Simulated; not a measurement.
# Cu2FeC5N6, a composed functional: a self-consistent calculation at fixed positions

Program: an electronic-structure code (development build), plane waves with its own PAW datasets. The cell is a crystal's, with a point defect. It was generated, and needn't be a real material.

## Input

Lengths are in Å, energies in eV and positions fractional. Keys for the starting density, mixing and convergence are left out.

```yaml
crystal:
  lattice:
    - [-0.008238, 4.945382, 4.95521]
    - [4.959905, -0.027245, 4.974217]
    - [4.962632, 4.967116, -0.029972]
  atoms:
    - { symbol: Cu, position: [0.496908, 0.498931, 0.503958] }
    - { symbol: Cu, position: [0.253834, 0.249866, 0.246524] }
    - { symbol: Fe, position: [0.004502, 0.996146, 0.999713] }
    - { symbol: C, position: [0.805316, 0.188852, 0.190227] }
    - { symbol: C, position: [0.810698, 0.196835, 0.806384] }
    - { symbol: C, position: [0.189452, 0.811111, 0.195229] }
    - { symbol: C, position: [0.81353, 0.805936, 0.19028] }
    - { symbol: C, position: [0.187803, 0.186571, 0.809315] }
    - { symbol: "N", position: [0.689636, 0.307099, 0.315907] }
    - { symbol: "N", position: [0.6893, 0.308818, 0.693595] }
    - { symbol: "N", position: [0.309935, 0.693856, 0.692418] }
    - { symbol: "N", position: [0.311627, 0.688319, 0.312268] }
    - { symbol: "N", position: [0.685886, 0.696447, 0.307171] }
    - { symbol: "N", position: [0.310427, 0.309108, 0.683087] }
kpoints:
  mp_grid: { grid: [3, 3, 3], shift: [0.0, 0.0, 0.5] }
magnetization:
  spin_polarized: false
scf:
  occupations: { method: fermi_dirac }
  lower_state_search: "off"
hamiltonian:
  pseudopotentials: { kind: paw }
  xc: { exchange: rpbe, correlation: lyp }
basis:
  ecutwfc: 420
```

## Result

- Free energy: -21312.2303 eV per cell, -1522.3022 eV per atom (its zero depends on the PAW datasets)
- Energy extrapolated to zero smearing: -21312.0200 eV per cell
- Valence electrons: 104
- k-points at the start of the run: 14
- Spin: not polarised

Electrons near each atom are the smooth valence density's integral over a sphere (radii in Å: Cu 1.40, Fe 1.40, C 1.06, N 1.02). The spheres may overlap, only waves up to 11 Å⁻¹ are summed, and the values aren't ionic charges.

| Atom | Electrons |
|---|---|
| Cu 1 | 20.08 |
| Cu 2 | 17.72 |
| Fe 3 | 16.97 |
| C 4 | 4.42 |
| C 5 | 4.63 |
| C 6 | 4.55 |
| C 7 | 4.57 |
| C 8 | 4.44 |
| N 9 | 5.28 |
| N 10 | 5.38 |
| N 11 | 4.29 |
| N 12 | 5.33 |
| N 13 | 5.33 |
| N 14 | 5.26 |

Long-wave Fourier components of the smooth valence density, as its integral over the cell times exp(-iG·r), in electrons:

| h k l | d, Å | Re | Im |
|---|---|---|---|
| 0 0 1 | 5.762 | -6.58 | -19.9 |
| 0 1 0 | 5.757 | -6.33 | -20.1 |
| 1 0 0 | 5.728 | -7.17 | -14.8 |
| 1 1 1 | 5.716 | -6.14 | 14.0 |
| 1 1 0 | 4.979 | 29.8 | 0.72 |
| 1 0 1 | 4.970 | 29.7 | -0.04 |
| 0 1 1 | 4.965 | 35.4 | -2.38 |
| 0 1 -1 | 3.535 | 34.2 | 0.74 |
| 1 0 -1 | 3.520 | 39.5 | 1.50 |
| 1 -1 0 | 3.515 | 39.1 | 0.99 |
| 1 2 1 | 3.512 | 39.0 | -1.88 |
| 1 1 2 | 3.511 | 39.1 | -0.83 |
| 2 1 1 | 3.500 | 34.6 | -0.55 |
| 1 1 -1 | 3.011 | -4.39 | -13.5 |

This state isn't known to be the ground state.
